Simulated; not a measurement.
# CrO3Bi, a composed functional: a self-consistent calculation at fixed positions

Program: an electronic-structure code (development build), plane waves with its own PAW datasets. The cell is a known structure type with other elements put in, at an estimated volume. It was generated, and needn't be a real material.

## Input

Lengths are in Å, energies in eV and positions fractional. Keys for the starting density, mixing and convergence are left out.

```yaml
crystal:
  lattice:
    - [3.99579156, 0.0, 0.0]
    - [0.02789545, 3.99569083, 0.0]
    - [0.02789545, 0.02770406, 3.99559917]
  atoms:
    - { symbol: Cr, position: [0.5, 0.5, 0.5] }
    - { symbol: O, position: [0.0, 0.5, 0.5] }
    - { symbol: O, position: [0.5, 0.0, 0.5] }
    - { symbol: O, position: [0.5, 0.5, 0.0] }
    - { symbol: Bi, position: [0.0, 0.0, 0.0] }
kpoints:
  mp_grid: { grid: [5, 5, 5], shift: [0.0, 0.0, 0.0] }
magnetization:
  spin_polarized: false
scf:
  occupations: { method: fermi_dirac, width: 0.0619 }
  lower_state_search: "off"
hamiltonian:
  pseudopotentials: { kind: paw }
  xc:
    exchange: { pbe: { weight: 1.0, kappa: 1.17, mu: 0.2741 } }
    correlation: pbe
basis:
  ecutwfc: 420
```

## Result

- Free energy: -17620.3157 eV per cell, -3524.0631 eV per atom (its zero depends on the PAW datasets)
- Energy extrapolated to zero smearing: -17620.2769 eV per cell
- Valence electrons: 47
- k-points at the start of the run: 19
- Spin: not polarised

Electrons near each atom are the smooth valence density's integral over a sphere (radii in Å: Cr 1.40, O 0.95, Bi 1.40). The spheres may overlap, only waves up to 11 Å⁻¹ are summed, and the values aren't ionic charges.

| Atom | Electrons |
|---|---|
| Cr 1 | 13.98 |
| O 2 | 5.62 |
| O 3 | 5.62 |
| O 4 | 5.62 |
| Bi 5 | 12.36 |

Long-wave Fourier components of the smooth valence density, as the integral over the cell of the density times exp(-iG·r), in electrons:

| h k l | d, Å | Re | Im |
|---|---|---|---|
| 0 0 1 | 3.996 | -6.02 | 0.00 |
| 0 1 0 | 3.996 | -6.02 | 0.00 |
| 1 0 0 | 3.996 | -6.02 | 0.00 |
| 0 1 1 | 2.835 | 11.9 | 0.00 |
| 1 0 1 | 2.835 | 11.9 | 0.00 |
| 1 1 0 | 2.835 | 11.9 | 0.00 |
| 0 1 -1 | 2.816 | 11.9 | 0.00 |
| 1 0 -1 | 2.816 | 11.9 | 0.00 |
| 1 -1 0 | 2.816 | 11.9 | 0.00 |
| 1 1 1 | 2.323 | 8.90 | 0.00 |
| 1 1 -1 | 2.301 | 8.78 | 0.00 |
| 1 -1 1 | 2.301 | 8.78 | 0.00 |
| 1 -1 -1 | 2.301 | 8.78 | 0.00 |
| 0 0 2 | 1.998 | 20.0 | 0.00 |

This state isn't known to be the ground state. Spin polarisation was switched off, and a magnetic state may lie much lower.
